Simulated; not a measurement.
# GdO4Bi2Cl, PBE: a self-consistent calculation at fixed positions

Program: an electronic-structure code (development build), plane waves with its own PAW datasets. The cell is a known structure type with other elements put in, then strained and with its atoms displaced. It was generated, and needn't be a real material.

## Input

Lengths are in Å, energies in eV and positions fractional. Keys for the starting density, mixing and convergence are left out.

```yaml
crystal:
  lattice:
    - [3.869073, -0.019956, 0.044982]
    - [-0.019956, 3.908004, 0.007071]
    - [0.103952, 0.01634, 8.774785]
  atoms:
    - { symbol: Gd, position: [0.053406, 0.991662, 0.995399] }
    - { symbol: O, position: [0.563117, 0.980716, 0.81666] }
    - { symbol: O, position: [0.033505, 0.455347, 0.833297] }
    - { symbol: O, position: [0.540095, 0.034742, 0.143244] }
    - { symbol: O, position: [0.946259, 0.496199, 0.128618] }
    - { symbol: Bi, position: [0.575326, 0.551414, 0.736356] }
    - { symbol: Bi, position: [0.484529, 0.543521, 0.29766] }
    - { symbol: Cl, position: [0.026635, 0.035284, 0.493107] }
kpoints:
  mp_grid: { grid: [5, 5, 2], shift: [0.5, 0.0, 0.5] }
magnetization:
  spin_polarized: false
scf:
  occupations: { method: fermi_dirac }
  lower_state_search: "off"
hamiltonian:
  pseudopotentials: { kind: paw }
  xc: pbe
basis:
  ecutwfc: 420
```

## Result

- Free energy: -37470.1797 eV per cell, -4683.7725 eV per atom (its zero depends on the PAW datasets)
- Energy extrapolated to zero smearing: -37469.8218 eV per cell
- Valence electrons: 79
- k-points at the start of the run: 25
- Spin: not polarised

Electrons near each atom are the smooth valence density's integral over a sphere (radii in Å: Gd 1.40, O 0.95, Bi 1.40, Cl 1.28). The spheres may overlap, only waves up to 11 Å⁻¹ are summed, and the values aren't ionic charges.

| Atom | Electrons |
|---|---|
| Gd 1 | 15.95 |
| O 2 | 5.87 |
| O 3 | 5.76 |
| O 4 | 5.62 |
| O 5 | 5.62 |
| Bi 6 | 13.35 |
| Bi 7 | 12.54 |
| Cl 8 | 6.19 |

Long-wave Fourier components of the smooth valence density, as its integral over the cell times exp(-iG·r), in electrons:

| h k l | d, Å | Re | Im |
|---|---|---|---|
| 0 0 1 | 8.773 | 17.9 | 2.37 |
| 0 0 2 | 4.386 | -8.30 | 3.30 |
| 0 1 0 | 3.908 | -1.41 | 3.29 |
| 1 0 0 | 3.868 | -1.67 | 2.42 |
| 0 1 1 | 3.575 | 9.59 | -0.51 |
| 1 0 1 | 3.571 | 7.75 | -0.09 |
| 0 1 -1 | 3.565 | 11.2 | -0.60 |
| 1 0 -1 | 3.509 | 14.9 | -2.20 |
| 1 0 2 | 2.936 | 30.9 | -9.22 |
| 0 0 3 | 2.924 | -1.17 | -8.43 |
| 0 1 2 | 2.924 | 24.0 | -5.83 |
| 0 1 -2 | 2.912 | 26.2 | -1.62 |
| 1 0 -2 | 2.868 | 23.5 | -6.22 |
| 1 -1 0 | 2.763 | 10.1 | 0.96 |

This state isn't known to be the ground state.
